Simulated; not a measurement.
# Ba3Cd2As4, PBEsol: a self-consistent calculation at fixed positions

Program: an electronic-structure code (development build), plane waves with its own PAW datasets. The cell is a slab in vacuum. It was generated, and needn't be a real material.

## Input

Lengths are in Å, energies in eV and positions fractional. Keys for the starting density, mixing and convergence are left out.

```yaml
crystal:
  lattice:
    - [7.059098, 0.0, 0.0]
    - [0.132375, 4.661298, 0.0]
    - [0.0, 0.0, 22.71611423]
  atoms:
    - { symbol: Ba, position: [0.506522, 0.100037, 0.37824322] }
    - { symbol: Ba, position: [0.849978, 0.519116, 0.52802752] }
    - { symbol: Ba, position: [0.439013, 0.502776, 0.62175678] }
    - { symbol: Cd, position: [0.227508, 0.126864, 0.51205545] }
    - { symbol: Cd, position: [0.124773, 0.497331, 0.3841636] }
    - { symbol: As, position: [0.9483, 0.033341, 0.41070589] }
    - { symbol: As, position: [0.422873, 0.542282, 0.48145824] }
    - { symbol: As, position: [0.099608, 0.029573, 0.60699227] }
    - { symbol: As, position: [0.791305, 0.034504, 0.6092072] }
kpoints:
  mp_grid: { grid: [3, 4, 1], shift: [0.0, 0.5, 0.0] }
magnetization:
  spin_polarized: false
scf:
  occupations: { method: fermi_dirac }
hamiltonian:
  pseudopotentials: { kind: paw }
  xc: pbesol
basis:
  ecutwfc: 420
efield:
  axis: 3
  dipole_correction: true
```

## Result

- Free energy: -53211.2984 eV per cell, -5912.3665 eV per atom (its zero depends on the PAW datasets)
- Energy extrapolated to zero smearing: -53211.2008 eV per cell
- Valence electrons: 130
- k-points at the start of the run: 6
- Spin: not polarised

Electrons near each atom are the smooth valence density's integral over a sphere (radii in Å: Ba 1.40, Cd 1.40, As 1.40). The spheres may overlap, only waves up to 11 Å⁻¹ are summed, and the values aren't ionic charges.

| Atom | Electrons |
|---|---|
| Ba 1 | 7.37 |
| Ba 2 | 7.46 |
| Ba 3 | 7.37 |
| Cd 4 | 18.94 |
| Cd 5 | 18.73 |
| As 6 | 13.94 |
| As 7 | 14.07 |
| As 8 | 14.37 |
| As 9 | 14.30 |

Long-wave Fourier components of the smooth valence density, as its integral over the cell times exp(-iG·r), in electrons:

| h k l | d, Å | Re | Im |
|---|---|---|---|
| 0 0 1 | 22.716 | -109 | -0.91 |
| 0 0 2 | 11.358 | 57.4 | 1.20 |
| 0 0 3 | 7.572 | -2.76 | -0.69 |
| 1 0 0 | 7.056 | 21.1 | -24.1 |
| 1 0 1 | 6.739 | -24.6 | 18.3 |
| 1 0 -1 | 6.739 | -8.38 | 25.5 |
| 1 0 2 | 5.994 | 15.8 | -12.0 |
| 1 0 -2 | 5.994 | -7.55 | -21.9 |
| 0 0 4 | 5.679 | -29.7 | -0.34 |
| 1 0 3 | 5.162 | 2.58 | 9.32 |
| 1 0 -3 | 5.162 | 20.4 | 15.2 |
| 0 1 0 | 4.661 | 12.5 | -19.3 |
| 0 1 1 | 4.566 | -9.58 | 30.3 |
| 0 1 -1 | 4.566 | -10.1 | 2.85 |

This state isn't known to be the ground state.
